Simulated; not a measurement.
# KSe6BiCs2, r2SCAN: a self-consistent calculation at fixed positions

Program: an electronic-structure code (development build), plane waves with its own PAW datasets. The cell is a known structure type with other elements put in, then strained and with its atoms displaced. It was generated, and needn't be a real material.

## Input

Lengths are in Å, energies in eV and positions fractional. Keys for the starting density, mixing and convergence are left out.

```yaml
crystal:
  lattice:
    - [-0.074222, 5.470173, 5.438061]
    - [5.471541, 0.036767, 5.327072]
    - [5.501495, 5.389138, 0.006813]
  atoms:
    - { symbol: K, position: [0.478643, 0.511424, 0.489309] }
    - { symbol: Se, position: [0.775471, 0.247654, 0.196226] }
    - { symbol: Se, position: [0.201856, 0.789455, 0.245264] }
    - { symbol: Se, position: [0.223742, 0.748743, 0.755049] }
    - { symbol: Se, position: [0.783688, 0.223811, 0.764716] }
    - { symbol: Se, position: [0.22064, 0.246579, 0.764411] }
    - { symbol: Se, position: [0.776095, 0.769253, 0.236961] }
    - { symbol: Bi, position: [0.008652, 0.967365, 0.017678] }
    - { symbol: Cs, position: [0.242365, 0.249465, 0.252754] }
    - { symbol: Cs, position: [0.744679, 0.762782, 0.753498] }
kpoints:
  mp_grid: { grid: [3, 3, 3], shift: [0.5, 0.0, 0.0] }
magnetization:
  spin_polarized: false
scf:
  occupations: { method: fermi_dirac, width: 0.0489 }
  lower_state_search: "off"
hamiltonian:
  pseudopotentials: { kind: paw }
  xc: r2scan
basis:
  ecutwfc: 500
```

## Result

- Free energy: -58195.1642 eV per cell, -5819.5164 eV per atom (its zero depends on the PAW datasets)
- Energy extrapolated to zero smearing: -58195.1275 eV per cell
- Valence electrons: 138
- k-points at the start of the run: 14
- Spin: not polarised

Electrons near each atom are the smooth valence density's integral over a sphere (radii in Å: K 1.40, Se 1.40, Bi 1.40, Cs 1.40). The spheres may overlap, only waves up to 11 Å⁻¹ are summed, and the values aren't ionic charges.

| Atom | Electrons |
|---|---|
| K 1 | 7.99 |
| Se 2 | 14.94 |
| Se 3 | 15.22 |
| Se 4 | 14.95 |
| Se 5 | 14.89 |
| Se 6 | 14.91 |
| Se 7 | 15.15 |
| Bi 8 | 13.28 |
| Cs 9 | 6.69 |
| Cs 10 | 6.69 |

Long-wave Fourier components of the smooth valence density, as its integral over the cell times exp(-iG·r), in electrons:

| h k l | d, Å | Re | Im |
|---|---|---|---|
| 1 0 0 | 6.381 | 22.3 | -1.34 |
| 1 1 1 | 6.267 | 12.9 | -0.63 |
| 0 0 1 | 6.254 | 14.4 | -1.15 |
| 0 1 0 | 6.208 | 13.3 | 2.78 |
| 0 1 1 | 5.523 | 35.3 | -6.31 |
| 1 0 1 | 5.410 | 35.5 | 3.37 |
| 1 1 0 | 5.378 | 35.1 | 3.76 |
| 1 0 -1 | 3.890 | 1.76 | 6.60 |
| 1 -1 0 | 3.880 | 2.16 | -0.81 |
| 2 1 1 | 3.856 | 1.94 | 6.20 |
| 1 1 2 | 3.850 | 1.56 | -7.28 |
| 1 2 1 | 3.817 | 0.20 | -1.64 |
| 0 1 -1 | 3.773 | -0.51 | -0.06 |
| 1 -1 -1 | 3.348 | 8.92 | 0.65 |

This state isn't known to be the ground state.
